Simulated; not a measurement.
# C4Be5H4, a composed functional: a self-consistent calculation at fixed positions

Program: an electronic-structure code (development build), plane waves with its own PAW datasets. The cell is a known structure type with other elements put in, at an estimated volume. It was generated, and needn't be a real material.

## Input

Lengths are in Å, energies in eV and positions fractional. Keys for the starting density, mixing and convergence are left out.

```yaml
crystal:
  lattice:
    - [4.349374, 3.03651, 0.0]
    - [4.349374, -3.03651, 0.0]
    - [2.861071, 0.0, -4.800085]
  atoms:
    - { symbol: C, position: [0.7142, 0.7142, 0.2361] }
    - { symbol: Be, position: [0.3479, 0.3479, 0.5382] }
    - { symbol: C, position: [0.424, 0.424, 0.6541] }
    - { symbol: Be, position: [0.7085, 0.7085, 0.654] }
    - { symbol: Be, position: [0.9942, 0.9942, 0.8073] }
    - { symbol: C, position: [0.9206, 0.9206, 0.093] }
    - { symbol: Be, position: [0.0078, 0.0078, 0.198] }
    - { symbol: Be, position: [0.3535, 0.3535, 0.9381] }
    - { symbol: C, position: [0.6292, 0.6292, 0.5023] }
    - { symbol: H, position: [0.13023, 0.13023, 0.70503] }
    - { symbol: H, position: [0.22003, 0.22003, 0.03726] }
    - { symbol: H, position: [0.647192, 0.647192, 0.120125] }
    - { symbol: H, position: [0.83147, 0.83147, 0.48105] }
kpoints:
  mp_grid: { grid: [4, 4, 4], shift: [0.0, 0.0, 0.0] }
magnetization:
  spin_polarized: false
scf:
  occupations: { method: tetrahedron }
  lower_state_search: "off"
hamiltonian:
  pseudopotentials: { kind: paw }
  xc: { exchange: slater, correlation: pbe }
basis:
  ecutwfc: 420
```

## Result

- Free energy: -1404.3595 eV per cell, -108.0277 eV per atom (its zero depends on the PAW datasets)
- Valence electrons: 30
- k-points at the start of the run: 24
- Spin: not polarised

Electrons near each atom are the smooth valence density's integral over a sphere (radii in Å: C 1.06, Be 1.31, H 0.66). The spheres may overlap, only waves up to 11 Å⁻¹ are summed, and the values aren't ionic charges.

| Atom | Electrons |
|---|---|
| C 1 | 4.65 |
| Be 2 | 3.52 |
| C 3 | 4.62 |
| Be 4 | 3.41 |
| Be 5 | 3.31 |
| C 6 | 4.61 |
| Be 7 | 3.65 |
| Be 8 | 3.36 |
| C 9 | 4.85 |
| H 10 | 0.83 |
| H 11 | 0.85 |
| H 12 | 0.87 |
| H 13 | 0.84 |

Long-wave Fourier components of the smooth valence density, as its integral over the cell times exp(-iG·r), in electrons:

| h k l | d, Å | Re | Im |
|---|---|---|---|
| 0 0 1 | 4.800 | -1.73 | -0.42 |
| 0 1 0 | 4.713 | -1.45 | 4.62 |
| 1 0 0 | 4.713 | -1.45 | 4.62 |
| 1 1 1 | 4.154 | -0.90 | 5.21 |
| 0 1 1 | 4.087 | 11.8 | -4.52 |
| 1 0 1 | 4.087 | 11.8 | -4.52 |
| 1 1 0 | 3.736 | -0.32 | 1.05 |
| 1 -1 0 | 3.037 | 15.5 | 0.00 |
| 0 1 -1 | 2.924 | 0.09 | 1.15 |
| 1 0 -1 | 2.924 | 0.09 | 1.15 |
| 1 1 2 | 2.762 | 1.98 | -1.02 |
| 1 2 1 | 2.617 | 2.46 | 1.05 |
| 2 1 1 | 2.617 | 2.46 | 1.05 |
| 1 -1 1 | 2.566 | -1.10 | -0.67 |

This state isn't known to be the ground state.
